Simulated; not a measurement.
# BiBa2Sb2, r2SCAN: a self-consistent calculation at fixed positions

Program: an electronic-structure code (development build), plane waves with its own PAW datasets. The cell is a known structure type with other elements put in, at an estimated volume, with no exact symmetry. It was generated, and needn't be a real material.

## Input

Lengths are in Å, energies in eV and positions fractional. Keys for the starting density, mixing and convergence are left out.

```yaml
crystal:
  lattice:
    - [-2.48468396, 3.92412177, 5.05566913]
    - [4.83170825, 0.02586254, -0.08686357]
    - [2.52608291, 3.8295511, -4.96214767]
  atoms:
    - { symbol: Bi, position: [0.994693, 0.019122, 0.005564] }
    - { symbol: Ba, position: [0.702185, 0.23514, 0.275747] }
    - { symbol: Ba, position: [0.285035, 0.809744, 0.715247] }
    - { symbol: Sb, position: [0.67221, 0.484988, 0.723867] }
    - { symbol: Sb, position: [0.292285, 0.505689, 0.284918] }
kpoints:
  mp_grid: { grid: [3, 4, 3], shift: [0.0, 0.5, 0.0] }
magnetization:
  spin_polarized: false
scf:
  occupations: { method: cold, width: 0.0152 }
  lower_state_search: "off"
hamiltonian:
  pseudopotentials: { kind: paw }
  xc: r2scan
basis:
  ecutwfc: 500
```

## Result

- Free energy: -37343.1009 eV per cell, -7468.6202 eV per atom (its zero depends on the PAW datasets)
- Energy extrapolated to zero smearing: -37343.1009 eV per cell
- Valence electrons: 65
- k-points at the start of the run: 18
- Spin: not polarised

Electrons near each atom are the smooth valence density's integral over a sphere (radii in Å: Bi 1.40, Ba 1.40, Sb 1.40). The spheres may overlap, only waves up to 11 Å⁻¹ are summed, and the values aren't ionic charges.

| Atom | Electrons |
|---|---|
| Bi 1 | 12.79 |
| Ba 2 | 7.36 |
| Ba 3 | 7.36 |
| Sb 4 | 13.13 |
| Sb 5 | 13.12 |

Long-wave Fourier components of the smooth valence density, as its integral over the cell times exp(-iG·r), in electrons:

| h k l | d, Å | Re | Im |
|---|---|---|---|
| 1 0 0 | 6.183 | -0.72 | -0.80 |
| 0 0 1 | 6.038 | 4.89 | -0.36 |
| 1 0 -1 | 4.962 | 23.6 | 3.96 |
| 1 -1 -1 | 4.405 | -9.65 | -0.10 |
| 0 1 0 | 4.282 | -9.48 | -2.31 |
| 0 1 1 | 4.120 | 5.45 | -0.40 |
| 1 -1 0 | 4.078 | 6.73 | 0.24 |
| 1 0 1 | 3.876 | 1.83 | -0.86 |
| 2 -1 -1 | 3.220 | 23.7 | 5.13 |
| 1 -1 -2 | 3.198 | 16.4 | 2.89 |
| 1 1 0 | 3.142 | 22.4 | -0.23 |
| 2 0 0 | 3.091 | -11.1 | -2.90 |
| 0 1 -1 | 3.086 | 16.7 | -1.64 |
| 2 0 -1 | 3.070 | 3.27 | -1.31 |

This state isn't known to be the ground state.
